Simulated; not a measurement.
# Li4O8C2, PBE: a self-consistent calculation at fixed positions

Program: an electronic-structure code (development build), plane waves with its own PAW datasets. The cell is a known structure type with other elements put in, then strained and with its atoms displaced. It was generated, and needn't be a real material.

## Input

Lengths are in Å, energies in eV and positions fractional. Keys for the starting density, mixing and convergence are left out.

```yaml
crystal:
  lattice:
    - [4.594556, 2.821588, 0.010777]
    - [4.605697, -2.839838, 0.022224]
    - [0.030788, 0.009506, -4.685254]
  atoms:
    - { symbol: Li, position: [0.676155, 0.951672, 0.755579] }
    - { symbol: Li, position: [0.068068, 0.344231, 0.76787] }
    - { symbol: Li, position: [0.34301, 0.046928, 0.241276] }
    - { symbol: Li, position: [0.969401, 0.616702, 0.258219] }
    - { symbol: O, position: [0.26248, 0.996096, 0.88199] }
    - { symbol: O, position: [0.015289, 0.778177, 0.619373] }
    - { symbol: O, position: [0.740696, 0.029717, 0.096514] }
    - { symbol: O, position: [0.994855, 0.262689, 0.400131] }
    - { symbol: C, position: [0.317277, 0.640902, 0.762551] }
    - { symbol: C, position: [0.669028, 0.370084, 0.283081] }
    - { symbol: O, position: [0.492787, 0.291337, 0.553539] }
    - { symbol: O, position: [0.682098, 0.508046, 0.962374] }
    - { symbol: O, position: [0.459913, 0.695909, 0.407981] }
    - { symbol: O, position: [0.262503, 0.51317, 0.056281] }
kpoints:
  mp_grid: { grid: [4, 4, 4], shift: [0.0, 0.0, 0.5] }
magnetization:
  spin_polarized: false
scf:
  occupations: { method: fermi_dirac }
  lower_state_search: "off"
hamiltonian:
  pseudopotentials: { kind: paw }
  xc: pbe
basis:
  ecutwfc: 420
```

## Result

- Free energy: -5842.6287 eV per cell, -417.3306 eV per atom (its zero depends on the PAW datasets)
- Energy extrapolated to zero smearing: -5842.3890 eV per cell
- Valence electrons: 68
- k-points at the start of the run: 32
- Spin: not polarised

Electrons near each atom are the smooth valence density's integral over a sphere (radii in Å: Li 1.40, O 0.95, C 1.06). The spheres may overlap, only waves up to 11 Å⁻¹ are summed, and the values aren't ionic charges.

| Atom | Electrons |
|---|---|
| Li 1 | 4.45 |
| Li 2 | 3.95 |
| Li 3 | 4.08 |
| Li 4 | 4.10 |
| O 5 | 5.44 |
| O 6 | 5.54 |
| O 7 | 5.39 |
| O 8 | 5.54 |
| C 9 | 3.46 |
| C 10 | 3.48 |
| O 11 | 5.47 |
| O 12 | 5.45 |
| O 13 | 5.46 |
| O 14 | 5.54 |

Long-wave Fourier components of the smooth valence density, as its integral over the cell times exp(-iG·r), in electrons:

| h k l | d, Å | Re | Im |
|---|---|---|---|
| 0 1 0 | 4.830 | -4.98 | -0.65 |
| 1 0 0 | 4.813 | -3.58 | -2.91 |
| 0 0 1 | 4.685 | 0.79 | -0.64 |
| 1 1 0 | 4.600 | 6.67 | 1.08 |
| 0 1 -1 | 3.366 | 4.77 | -1.58 |
| 1 0 1 | 3.366 | 2.96 | 1.89 |
| 0 1 1 | 3.360 | -3.06 | 3.98 |
| 1 0 -1 | 3.349 | -6.24 | -0.29 |
| 1 1 1 | 3.287 | -4.45 | -0.36 |
| 1 1 -1 | 3.278 | 1.06 | 0.15 |
| 1 -1 0 | 2.831 | -1.70 | 0.82 |
| 1 2 0 | 2.701 | -8.24 | 3.67 |
| 2 1 0 | 2.692 | -8.55 | 1.65 |
| 1 -1 1 | 2.427 | 4.96 | 3.12 |

This state isn't known to be the ground state.
